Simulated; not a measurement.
# Pb8Se4, a composed functional: a self-consistent calculation at fixed positions

Program: an electronic-structure code (development build), plane waves with its own PAW datasets. The cell is a known structure type with other elements put in, then strained and with its atoms displaced. It was generated, and needn't be a real material.

## Input

Lengths are in Å, energies in eV and positions fractional. Keys for the starting density, mixing and convergence are left out.

```yaml
crystal:
  lattice:
    - [6.568511, -0.001425, -0.067903]
    - [-0.001256, 5.837701, 0.066515]
    - [-0.100819, 0.112052, 9.844865]
  atoms:
    - { symbol: Pb, position: [0.238597, 0.154285, 0.845455] }
    - { symbol: Pb, position: [0.76197, 0.827078, 0.338179] }
    - { symbol: Pb, position: [0.749179, 0.154322, 0.839422] }
    - { symbol: Pb, position: [0.265797, 0.845652, 0.334795] }
    - { symbol: Pb, position: [0.498657, 0.627301, 0.974995] }
    - { symbol: Pb, position: [0.493203, 0.385538, 0.467276] }
    - { symbol: Pb, position: [0.993296, 0.775807, 0.668025] }
    - { symbol: Pb, position: [0.029263, 0.26384, 0.17893] }
    - { symbol: Se, position: [0.514407, 0.267305, 0.010146] }
    - { symbol: Se, position: [0.493289, 0.754224, 0.508201] }
    - { symbol: Se, position: [0.992151, 0.097302, 0.378793] }
    - { symbol: Se, position: [0.021044, 0.888897, 0.883966] }
kpoints:
  mp_grid: { grid: [3, 3, 2], shift: [0.5, 0.0, 0.5] }
magnetization:
  spin_polarized: false
scf:
  occupations: { method: cold, width: 0.136 }
  lower_state_search: "off"
hamiltonian:
  pseudopotentials: { kind: paw }
  xc: { exchange: r2scan, correlation: pbe }
basis:
  ecutwfc: 500
```

## Result

- Free energy: -117242.8157 eV per cell, -9770.2346 eV per atom (its zero depends on the PAW datasets)
- Energy extrapolated to zero smearing: -117242.8116 eV per cell
- Valence electrons: 176
- k-points at the start of the run: 9
- Spin: not polarised

Electrons near each atom are the smooth valence density's integral over a sphere (radii in Å: Pb 1.40, Se 1.40). The spheres may overlap, only waves up to 11 Å⁻¹ are summed, and the values aren't ionic charges.

| Atom | Electrons |
|---|---|
| Pb 1 | 12.51 |
| Pb 2 | 12.40 |
| Pb 3 | 12.30 |
| Pb 4 | 12.40 |
| Pb 5 | 12.31 |
| Pb 6 | 12.23 |
| Pb 7 | 12.21 |
| Pb 8 | 12.24 |
| Se 9 | 15.81 |
| Se 10 | 15.78 |
| Se 11 | 15.97 |
| Se 12 | 16.02 |

Long-wave Fourier components of the smooth valence density, as its integral over the cell times exp(-iG·r), in electrons:

| h k l | d, Å | Re | Im |
|---|---|---|---|
| 0 0 1 | 9.841 | 0.47 | -2.09 |
| 1 0 0 | 6.567 | 0.22 | -2.75 |
| 0 1 0 | 5.837 | 30.5 | 2.31 |
| 1 0 -1 | 5.515 | 0.88 | -2.35 |
| 1 0 1 | 5.412 | -0.94 | -0.35 |
| 0 1 1 | 5.071 | -5.57 | -26.8 |
| 0 1 -1 | 4.971 | 1.71 | -32.4 |
| 0 0 2 | 4.921 | 18.3 | 52.6 |
| 1 -1 0 | 4.363 | 36.8 | -0.81 |
| 1 1 0 | 4.362 | 37.0 | -1.80 |
| 1 -1 -1 | 4.035 | -24.3 | -15.1 |
| 1 1 1 | 3.993 | -21.2 | 16.9 |
| 1 1 -1 | 3.983 | 23.6 | 9.77 |
| 1 0 -2 | 3.977 | -51.7 | -5.79 |

This state isn't known to be the ground state.
